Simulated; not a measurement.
# In5TaHo, PBE: a self-consistent calculation at fixed positions

Program: an electronic-structure code (development build), plane waves with its own PAW datasets. The cell is a known structure type with other elements put in, at an estimated volume. It was generated, and needn't be a real material.

## Input

Lengths are in Å, energies in eV and positions fractional. Keys for the starting density, mixing and convergence are left out.

```yaml
crystal:
  lattice:
    - [4.583573, 0.0, 0.0]
    - [0.0, 4.583573, 0.0]
    - [0.0, 0.0, 7.47061]
  atoms:
    - { symbol: In, position: [0.0, 0.5, 0.3051] }
    - { symbol: In, position: [0.5, 0.0, 0.3051] }
    - { symbol: In, position: [0.0, 0.5, 0.6949] }
    - { symbol: In, position: [0.5, 0.0, 0.6949] }
    - { symbol: Ta, position: [0.0, 0.0, 0.5] }
    - { symbol: In, position: [0.5, 0.5, 0.0] }
    - { symbol: Ho, position: [0.0, 0.0, 0.0] }
kpoints:
  mp_grid: { grid: [4, 4, 3], shift: [0.5, 0.5, 0.5] }
magnetization:
  spin_polarized: false
scf:
  occupations: { method: fermi_dirac, width: 0.1262 }
  lower_state_search: "off"
hamiltonian:
  pseudopotentials: { kind: paw }
  xc: pbe
basis:
  ecutwfc: 420
```

## Result

- Free energy: -49238.1626 eV per cell, -7034.0232 eV per atom (its zero depends on the PAW datasets)
- Energy extrapolated to zero smearing: -49237.6526 eV per cell
- Valence electrons: 99
- k-points at the start of the run: 6
- Spin: not polarised

Electrons near each atom are the smooth valence density's integral over a sphere (radii in Å: In 1.40, Ta 1.40, Ho 1.40). The spheres may overlap, only waves up to 11 Å⁻¹ are summed, and the values aren't ionic charges.

| Atom | Electrons |
|---|---|
| In 1 | 11.68 |
| In 2 | 11.68 |
| In 3 | 11.68 |
| In 4 | 11.68 |
| Ta 5 | 11.47 |
| In 6 | 11.51 |
| Ho 7 | 19.01 |

Long-wave Fourier components of the smooth valence density, as its integral over the cell times exp(-iG·r), in electrons:

| h k l | d, Å | Re | Im |
|---|---|---|---|
| 0 0 1 | 7.471 | 3.55 | 0.00 |
| 0 1 0 | 4.584 | 16.5 | 0.00 |
| 1 0 0 | 4.584 | 16.5 | 0.00 |
| 0 1 1 | 3.907 | -1.92 | 0.00 |
| 0 1 -1 | 3.907 | -1.92 | 0.00 |
| 1 0 1 | 3.907 | -1.92 | 0.00 |
| 1 0 -1 | 3.907 | -1.92 | 0.00 |
| 0 0 2 | 3.735 | 5.16 | 0.00 |
| 1 1 0 | 3.241 | -2.79 | 0.00 |
| 1 -1 0 | 3.241 | -2.79 | 0.00 |
| 1 1 1 | 2.973 | 24.6 | 0.00 |
| 1 1 -1 | 2.973 | 24.6 | 0.00 |
| 1 -1 1 | 2.973 | 24.6 | 0.00 |
| 1 -1 -1 | 2.973 | 24.6 | 0.00 |

This state isn't known to be the ground state.
